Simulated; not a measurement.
# F6CoSn, a composed functional: a self-consistent calculation at fixed positions

Program: an electronic-structure code (development build), plane waves with its own PAW datasets. The cell is a slab in vacuum. It was generated, and needn't be a real material.

## Input

Lengths are in Å, energies in eV and positions fractional. Keys for the starting density, mixing and convergence are left out.

```yaml
crystal:
  lattice:
    - [8.909534, 0.0, 0.0]
    - [1.463993, 4.879444, 0.0]
    - [0.0, 0.0, 18.78361941]
  atoms:
    - { symbol: F, position: [0.111541, 0.331541, 0.48023554] }
    - { symbol: F, position: [0.031907, 0.871044, 0.50669077] }
    - { symbol: F, position: [0.86166, 0.531941, 0.54747806] }
    - { symbol: F, position: [0.624895, 0.452069, 0.47662078] }
    - { symbol: F, position: [0.68503, 0.971274, 0.45252195] }
    - { symbol: F, position: [0.427074, 0.998859, 0.53159186] }
    - { symbol: Co, position: [0.37594, 0.387608, 0.48129599], spin: 3.0 }
    - { symbol: Sn, position: [0.638196, 0.811305, 0.52856089] }
kpoints:
  mp_grid: { grid: [2, 4, 1], shift: [0.5, 0.5, 0.0] }
magnetization:
  spin_polarized: true
scf:
  occupations: { method: fermi_dirac, width: 0.0897 }
hamiltonian:
  pseudopotentials: { kind: paw }
  xc: { exchange: { b88: 0.74, pbe: 0.26 }, correlation: lda }
efield:
  axis: 3
  dipole_correction: true
basis:
  ecutwfc: 420
```

## Result

- Free energy: -16161.1509 eV per cell, -2020.1439 eV per atom (its zero depends on the PAW datasets)
- Energy extrapolated to zero smearing: -16161.0776 eV per cell
- Valence electrons: 73
- k-points at the start of the run: 4
- Spin: collinear
- Total spin moment of the cell: about 3.0 μB

Electrons near each atom are the smooth valence density's integral over a sphere (radii in Å: F 0.96, Co 1.39, Sn 1.40). The spheres may overlap, only waves up to 11 Å⁻¹ are summed, and the values aren't ionic charges. The spin moments are the program's own, from other spheres that don't overlap.

| Atom | Electrons | Spin moment, μB |
|---|---|---|
| F 1 | 6.46 | 0.34 |
| F 2 | 6.38 | 0.69 |
| F 3 | 6.56 | -0.10 |
| F 4 | 6.66 | -0.01 |
| F 5 | 6.81 | -0.02 |
| F 6 | 6.77 | -0.02 |
| Co 7 | 15.58 | 2.23 |
| Sn 8 | 12.99 | -0.02 |

Long-wave Fourier components of the smooth valence density, as the integral over the cell of the density times exp(-iG·r), in electrons:

| h k l | d, Å | Re | Im |
|---|---|---|---|
| 0 0 1 | 18.784 | -71.1 | 0.20 |
| 0 0 2 | 9.392 | 65.6 | -0.23 |
| 1 0 0 | 8.534 | -16.3 | 5.96 |
| 1 0 1 | 7.769 | 14.1 | -4.15 |
| 1 0 -1 | 7.769 | 17.7 | -6.48 |
| 1 0 2 | 6.316 | -11.3 | 1.27 |
| 1 0 -2 | 6.316 | -18.1 | 5.67 |
| 0 0 3 | 6.261 | -57.3 | -0.04 |
| 1 0 3 | 5.048 | 8.18 | 2.23 |
| 1 0 -3 | 5.048 | 17.7 | -3.79 |
| 1 1 0 | 4.884 | -18.4 | 8.02 |
| 0 1 0 | 4.879 | -5.53 | -0.07 |
| 1 1 1 | 4.726 | 22.3 | -11.4 |
| 1 1 -1 | 4.726 | 12.8 | -4.62 |

This state isn't known to be the ground state.
